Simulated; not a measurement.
# Hg3S8Ge2K2, r2SCAN: a self-consistent calculation at fixed positions

Program: an electronic-structure code (development build), plane waves with its own PAW datasets. The cell is a crystal's, with a point defect. It was generated, and needn't be a real material.

## Input

Lengths are in Å, energies in eV and positions fractional. Keys for the starting density, mixing and convergence are left out.

```yaml
crystal:
  lattice:
    - [4.77333, 4.159297, -0.000133]
    - [4.773533, -4.159529, -0.000338]
    - [0.77782, -0.000255, -9.583379]
  atoms:
    - { symbol: Hg, position: [0.647265, 0.374269, 0.501371] }
    - { symbol: Hg, position: [0.149466, 0.849634, 0.511456] }
    - { symbol: S, position: [0.502074, 0.536897, 0.006546] }
    - { symbol: Ge, position: [0.094004, 0.432646, 0.274986] }
    - { symbol: Ge, position: [0.577307, 0.875188, 0.737871] }
    - { symbol: S, position: [0.224352, 0.292703, 0.456618] }
    - { symbol: S, position: [0.714923, 0.743922, 0.54244] }
    - { symbol: S, position: [0.265391, 0.311929, 0.07515] }
    - { symbol: S, position: [0.707918, 0.757257, 0.910535] }
    - { symbol: S, position: [0.753376, 0.400813, 0.256688] }
    - { symbol: S, position: [0.598509, 0.232505, 0.73328] }
    - { symbol: Hg, position: [0.158645, 0.764942, 0.261013] }
    - { symbol: S, position: [0.247778, 0.836261, 0.74039] }
    - { symbol: K, position: [0.651971, 0.948471, 0.219238] }
    - { symbol: K, position: [0.032382, 0.374401, 0.773053] }
kpoints:
  mp_grid: { grid: [3, 3, 2], shift: [0.0, 0.0, 0.0] }
magnetization:
  spin_polarized: false
scf:
  occupations: { method: fermi_dirac }
  lower_state_search: "off"
hamiltonian:
  pseudopotentials: { kind: paw }
  xc: r2scan
basis:
  ecutwfc: 500
```

## Result

- Free energy: -60423.4999 eV per cell, -4028.2333 eV per atom (its zero depends on the PAW datasets)
- Energy extrapolated to zero smearing: -60423.3921 eV per cell
- Valence electrons: 154
- k-points at the start of the run: 10
- Spin: not polarised

Electrons near each atom are the smooth valence density's integral over a sphere (radii in Å: Hg 1.40, S 1.32, Ge 1.40, K 1.40). The spheres may overlap, only waves up to 11 Å⁻¹ are summed, and the values aren't ionic charges.

| Atom | Electrons |
|---|---|
| Hg 1 | 18.72 |
| Hg 2 | 18.73 |
| S 3 | 5.31 |
| Ge 4 | 13.80 |
| Ge 5 | 13.84 |
| S 6 | 5.43 |
| S 7 | 5.43 |
| S 8 | 5.32 |
| S 9 | 5.73 |
| S 10 | 5.39 |
| S 11 | 5.38 |
| Hg 12 | 18.84 |
| S 13 | 5.50 |
| K 14 | 7.83 |
| K 15 | 7.83 |

Long-wave Fourier components of the smooth valence density, as its integral over the cell times exp(-iG·r), in electrons:

| h k l | d, Å | Re | Im |
|---|---|---|---|
| 0 0 1 | 9.583 | -36.1 | -11.4 |
| 0 1 0 | 6.263 | -10.2 | 18.0 |
| 1 0 0 | 6.263 | 0.80 | -8.74 |
| 0 1 1 | 5.376 | -0.21 | 13.3 |
| 1 0 1 | 5.375 | -25.2 | -20.5 |
| 1 0 -1 | 5.119 | 12.3 | 24.5 |
| 0 1 -1 | 5.119 | -1.86 | -16.3 |
| 0 0 2 | 4.792 | -15.9 | -0.02 |
| 1 1 0 | 4.758 | 8.89 | 1.62 |
| 1 1 1 | 4.406 | -10.3 | -7.80 |
| 1 -1 0 | 4.159 | -23.2 | -10.4 |
| 1 1 -1 | 4.130 | -42.3 | 11.8 |
| 0 1 2 | 3.908 | -5.60 | -18.8 |
| 1 0 2 | 3.907 | -9.12 | 15.5 |

This state isn't known to be the ground state.
